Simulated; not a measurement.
# Li2O, a composed functional: a self-consistent calculation at fixed positions

Program: an electronic-structure code (development build), plane waves with its own PAW datasets. The cell matches entry 4311895 of the Crystallography Open Database, at 1.026 times its volume per atom.

## Input

Lengths are in Å, energies in eV and positions fractional. Keys for the starting density, mixing and convergence are left out.

```yaml
crystal:
  lattice:
    - [0.0, 2.333423, 2.333423]
    - [2.333423, 0.0, 2.333423]
    - [2.333423, 2.333423, 0.0]
  atoms:
    - { symbol: Li, position: [0.25, 0.25, 0.25] }
    - { symbol: Li, position: [0.75, 0.75, 0.75] }
    - { symbol: O, position: [0.0, 0.0, 0.0] }
kpoints:
  mp_grid: { grid: [7, 7, 7], shift: [0.0, 0.0, 0.0] }
magnetization:
  spin_polarized: false
scf:
  occupations: { method: fermi_dirac, width: 0.0802 }
  lower_state_search: "off"
hamiltonian:
  pseudopotentials: { kind: paw }
  xc:
    exchange: { pbe: { weight: 1.0, kappa: 1.17, mu: 0.2068 } }
    correlation: pbe
basis:
  ecutwfc: 420
```

## Result

- Free energy: -980.1522 eV per cell, -326.7174 eV per atom (its zero depends on the PAW datasets)
- Energy extrapolated to zero smearing: -980.1522 eV per cell
- Valence electrons: 12
- k-points at the start of the run: 20
- Spin: not polarised

Electrons near each atom are the smooth valence density's integral over a sphere (radii in Å: Li 1.40, O 0.95). The spheres may overlap, only waves up to 11 Å⁻¹ are summed, and the values aren't ionic charges.

| Atom | Electrons |
|---|---|
| Li 1 | 3.59 |
| Li 2 | 3.59 |
| O 3 | 5.71 |

Long-wave Fourier components of the smooth valence density, as its integral over the cell times exp(-iG·r), in electrons:

| h k l | d, Å | Re | Im |
|---|---|---|---|
| 0 0 1 | 2.694 | 4.28 | 0.00 |
| 0 1 0 | 2.694 | 4.28 | 0.00 |
| 1 0 0 | 2.694 | 4.28 | 0.00 |
| 1 1 1 | 2.694 | 4.28 | 0.00 |
| 0 1 1 | 2.333 | 0.38 | 0.00 |
| 1 0 1 | 2.333 | 0.38 | 0.00 |
| 1 1 0 | 2.333 | 0.38 | 0.00 |
| 0 1 -1 | 1.650 | 4.79 | 0.00 |
| 1 0 -1 | 1.650 | 4.79 | 0.00 |
| 1 1 2 | 1.650 | 4.79 | 0.00 |
| 1 -1 0 | 1.650 | 4.79 | 0.00 |
| 1 2 1 | 1.650 | 4.79 | 0.00 |
| 2 1 1 | 1.650 | 4.79 | 0.00 |
| 0 1 2 | 1.407 | 1.47 | 0.00 |

This state isn't known to be the ground state.
